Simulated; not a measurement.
# BaGaHSn, HSE06: a self-consistent calculation at fixed positions

Program: an electronic-structure code (development build), plane waves with its own PAW datasets. The cell matches entry 4124016 of the Crystallography Open Database, at 1.040 times its volume per atom.

## Input

Lengths are in Å, energies in eV and positions fractional. Keys for the starting density, mixing and convergence are left out.

```yaml
crystal:
  lattice:
    - [4.619616, 0.0, 0.0]
    - [-2.309808, 4.000705, 0.0]
    - [0.0, 0.0, 5.368442]
  atoms:
    - { symbol: Ba, position: [0.0, 0.0, 0.0] }
    - { symbol: Ga, position: [0.6667, 0.3333, 0.5509] }
    - { symbol: H, position: [0.6667, 0.3333, 0.8737] }
    - { symbol: Sn, position: [0.3333, 0.6667, 0.4424] }
kpoints:
  mp_grid: { grid: [3, 3, 2], shift: [0, 0, 0] }
magnetization:
  spin_polarized: false
scf:
  occupations: { method: fermi_dirac }
hamiltonian:
  pseudopotentials: { kind: paw }
  xc: hse06
basis:
  ecutwfc: 420
```

## Result

The hybrid ran on the mesh above. Its free energy and density were then corrected to a 5×5×4 mesh, by adding the change that a PBE run showed between the two meshes.

- Free energy: -15784.2916 eV per cell, -3946.0729 eV per atom (its zero depends on the PAW datasets)
- Valence electrons: 38
- k-points at the start of the run: 8
- Spin: not polarised

Electrons near each atom are the smooth valence density's integral over a sphere (radii in Å: Ba 1.40, Ga 1.40, H 0.66, Sn 1.40). The spheres may overlap, only waves up to 11 Å⁻¹ are summed, and the values aren't ionic charges.

| Atom | Electrons |
|---|---|
| Ba 1 | 7.34 |
| Ga 2 | 12.05 |
| H 3 | 0.66 |
| Sn 4 | 12.35 |

Long-wave Fourier components of the smooth valence density, as its integral over the cell times exp(-iG·r), in electrons:

| h k l | d, Å | Re | Im |
|---|---|---|---|
| 0 0 1 | 5.368 | -14.2 | 0.11 |
| 0 1 0 | 4.001 | -5.56 | -0.92 |
| 1 0 0 | 4.001 | -5.56 | 0.92 |
| 1 -1 0 | 4.001 | -5.57 | -0.92 |
| 0 1 1 | 3.208 | 17.8 | 0.09 |
| 0 1 -1 | 3.208 | 6.31 | 0.48 |
| 1 0 1 | 3.208 | 6.31 | -0.48 |
| 1 0 -1 | 3.208 | 17.8 | -0.09 |
| 1 -1 1 | 3.208 | 17.8 | 0.09 |
| 1 -1 -1 | 3.208 | 6.32 | 0.48 |
| 0 0 2 | 2.684 | 15.0 | 0.42 |
| 1 1 0 | 2.310 | 16.2 | 0.00 |
| 1 -2 0 | 2.310 | 16.2 | 0.00 |
| 2 -1 0 | 2.310 | 16.2 | 0.00 |

This state isn't known to be the ground state.
